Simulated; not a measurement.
# B3N6NaSr4Mo4S8Ga, BLYP: a self-consistent calculation at fixed positions

Program: an electronic-structure code (development build), plane waves with its own PAW datasets. The cell is a stack of two films. It was generated, and needn't be a real material.

## Input

Lengths are in Å, energies in eV and positions fractional. Keys for the starting density, mixing and convergence are left out.

```yaml
crystal:
  lattice:
    - [6.812418, 0.000719, -0.049044]
    - [-2.851928, 6.15302, -0.050229]
    - [-0.083241, -0.132941, 11.948435]
  atoms:
    - { symbol: B, position: [0.825491, 0.881033, 0.396319] }
    - { symbol: B, position: [0.579445, 0.152564, 0.151164] }
    - { symbol: B, position: [0.092821, 0.665218, 0.170513] }
    - { symbol: "N", position: [0.658841, 0.718257, 0.387133] }
    - { symbol: "N", position: [0.697108, 0.089651, 0.072712] }
    - { symbol: "N", position: [0.037361, 0.080709, 0.388784] }
    - { symbol: "N", position: [0.522292, 0.233795, 0.229794] }
    - { symbol: "N", position: [0.014773, 0.727908, 0.075097] }
    - { symbol: "N", position: [0.195001, 0.570112, 0.248806] }
    - { symbol: Na, position: [0.346711, 0.37986, 0.387595] }
    - { symbol: Sr, position: [0.1056, 0.156157, 0.15671] }
    - { symbol: Sr, position: [0.59958, 0.657756, 0.160725] }
    - { symbol: Sr, position: [0.34417, 0.865735, 0.374631] }
    - { symbol: Sr, position: [0.840343, 0.376792, 0.384371] }
    - { symbol: Mo, position: [0.249253, 0.418652, 0.946378] }
    - { symbol: Mo, position: [0.889412, 0.19993, 0.652251] }
    - { symbol: Mo, position: [0.68808, 0.820561, 0.937575] }
    - { symbol: Mo, position: [0.689299, 0.421394, 0.931485] }
    - { symbol: S, position: [0.241985, 0.403579, 0.564728] }
    - { symbol: S, position: [0.534116, 0.512067, 0.791401] }
    - { symbol: S, position: [0.699895, 0.900892, 0.546373] }
    - { symbol: S, position: [0.713319, 0.396257, 0.569445] }
    - { symbol: S, position: [0.570689, 0.083898, 0.829893] }
    - { symbol: S, position: [0.231854, 0.886385, 0.552535] }
    - { symbol: S, position: [0.056478, 0.558669, 0.801807] }
    - { symbol: S, position: [0.01969, 0.044815, 0.805324] }
    - { symbol: Ga, position: [0.212081, 0.875091, 0.739676] }
kpoints:
  mp_grid: { grid: [3, 3, 2], shift: [0.0, 0.5, 0.5] }
magnetization:
  spin_polarized: false
scf:
  occupations: { method: fermi_dirac }
  lower_state_search: "off"
hamiltonian:
  pseudopotentials: { kind: paw }
  xc: blyp
basis:
  ecutwfc: 420
```

## Result

- Free energy: -49423.1804 eV per cell, -1830.4882 eV per atom (its zero depends on the PAW datasets)
- Energy extrapolated to zero smearing: -49422.9193 eV per cell
- Valence electrons: 205
- k-points at the start of the run: 9
- Spin: not polarised

Electrons near each atom are the smooth valence density's integral over a sphere (radii in Å: B 1.15, N 1.02, Na 1.40, Sr 1.40, Mo 1.40, S 1.32, Ga 1.40). The spheres may overlap, only waves up to 11 Å⁻¹ are summed, and the values aren't ionic charges.

| Atom | Electrons |
|---|---|
| B 1 | 4.59 |
| B 2 | 4.57 |
| B 3 | 3.80 |
| N 4 | 5.24 |
| N 5 | 4.92 |
| N 6 | 4.80 |
| N 7 | 5.22 |
| N 8 | 4.86 |
| N 9 | 4.97 |
| Na 10 | 8.67 |
| Sr 11 | 8.06 |
| Sr 12 | 8.12 |
| Sr 13 | 8.37 |
| Sr 14 | 8.21 |
| Mo 15 | 12.34 |
| Mo 16 | 12.60 |
| Mo 17 | 12.40 |
| Mo 18 | 12.63 |
| S 19 | 5.20 |
| S 20 | 5.43 |
| S 21 | 5.46 |
| S 22 | 5.43 |
| S 23 | 5.39 |
| S 24 | 5.45 |
| S 25 | 5.46 |
| S 26 | 5.45 |
| Ga 27 | 12.48 |

Long-wave Fourier components of the smooth valence density, as its integral over the cell times exp(-iG·r), in electrons:

| h k l | d, Å | Re | Im |
|---|---|---|---|
| 0 0 1 | 11.945 | 7.82 | 6.81 |
| 1 0 0 | 6.180 | -0.71 | 4.85 |
| 0 1 0 | 6.152 | -6.39 | -6.76 |
| 0 0 2 | 5.973 | 2.27 | 19.4 |
| 1 -1 0 | 5.728 | 6.10 | 10.8 |
| 1 0 -1 | 5.540 | -4.92 | 1.03 |
| 0 1 -1 | 5.520 | -12.2 | -0.55 |
| 1 0 1 | 5.439 | -12.8 | 19.5 |
| 0 1 1 | 5.420 | -10.5 | 12.5 |
| 1 -1 1 | 5.166 | 13.0 | -10.3 |
| 1 -1 -1 | 5.164 | 8.91 | 7.43 |
| 1 0 -2 | 4.343 | -8.62 | 34.1 |
| 0 1 -2 | 4.335 | -5.20 | 14.0 |
| 1 0 2 | 4.247 | -6.52 | 3.46 |

This state isn't known to be the ground state.
